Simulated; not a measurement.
# KCd4Ag3, r2SCAN: a self-consistent calculation at fixed positions

Program: an electronic-structure code (development build), plane waves with its own PAW datasets. The cell is a known structure type with other elements put in, at an estimated volume. It was generated, and needn't be a real material.

## Input

Lengths are in Å, energies in eV and positions fractional. Keys for the starting density, mixing and convergence are left out.

```yaml
crystal:
  lattice:
    - [4.382495, 0.0, 0.0]
    - [-2.191247, 3.795357, 0.0]
    - [-2.191247, 1.265119, 11.87249]
  atoms:
    - { symbol: K, position: [0.5, 0.5, 0.5] }
    - { symbol: Cd, position: [0.09027, 0.90973, 0.27081] }
    - { symbol: Cd, position: [0.90973, 0.09027, 0.72919] }
    - { symbol: Cd, position: [0.30177, 0.69823, 0.90531] }
    - { symbol: Cd, position: [0.69823, 0.30177, 0.09469] }
    - { symbol: Ag, position: [0.22904, 0.77096, 0.68712] }
    - { symbol: Ag, position: [0.77096, 0.22904, 0.31288] }
    - { symbol: Ag, position: [0.0, 0.0, 0.0] }
kpoints:
  mp_grid: { grid: [5, 5, 2], shift: [0.5, 0.5, 0.0] }
magnetization:
  spin_polarized: false
scf:
  occupations: { method: fermi_dirac, width: 0.0194 }
  lower_state_search: "off"
hamiltonian:
  pseudopotentials: { kind: paw }
  xc: r2scan
basis:
  ecutwfc: 500
```

## Result

- Free energy: -57425.3050 eV per cell, -7178.1631 eV per atom (its zero depends on the PAW datasets)
- Energy extrapolated to zero smearing: -57425.3029 eV per cell
- Valence electrons: 146
- k-points at the start of the run: 18
- Spin: not polarised

Electrons near each atom are the smooth valence density's integral over a sphere (radii in Å: K 1.40, Cd 1.40, Ag 1.40). The spheres may overlap, only waves up to 11 Å⁻¹ are summed, and the values aren't ionic charges.

| Atom | Electrons |
|---|---|
| K 1 | 7.86 |
| Cd 2 | 18.87 |
| Cd 3 | 18.87 |
| Cd 4 | 18.79 |
| Cd 5 | 18.79 |
| Ag 6 | 18.27 |
| Ag 7 | 18.27 |
| Ag 8 | 18.16 |

Long-wave Fourier components of the smooth valence density, as its integral over the cell times exp(-iG·r), in electrons:

| h k l | d, Å | Re | Im |
|---|---|---|---|
| 0 0 1 | 11.873 | 22.8 | 0.00 |
| 0 0 2 | 5.936 | -20.7 | 0.00 |
| 0 0 3 | 3.958 | 41.7 | 0.00 |
| 0 1 0 | 3.774 | 28.4 | 0.00 |
| 1 0 0 | 3.774 | 28.4 | 0.00 |
| 1 -1 -1 | 3.774 | 28.3 | 0.00 |
| 1 -1 0 | 3.712 | -18.8 | 0.00 |
| 0 1 1 | 3.712 | -18.8 | 0.00 |
| 1 0 -1 | 3.712 | -18.8 | 0.00 |
| 1 0 1 | 3.491 | 32.5 | 0.00 |
| 0 1 -1 | 3.491 | 32.5 | 0.00 |
| 1 -1 -2 | 3.491 | 32.6 | 0.00 |
| 1 -1 1 | 3.350 | -31.5 | 0.00 |
| 0 1 2 | 3.350 | -31.5 | 0.00 |

This state isn't known to be the ground state.
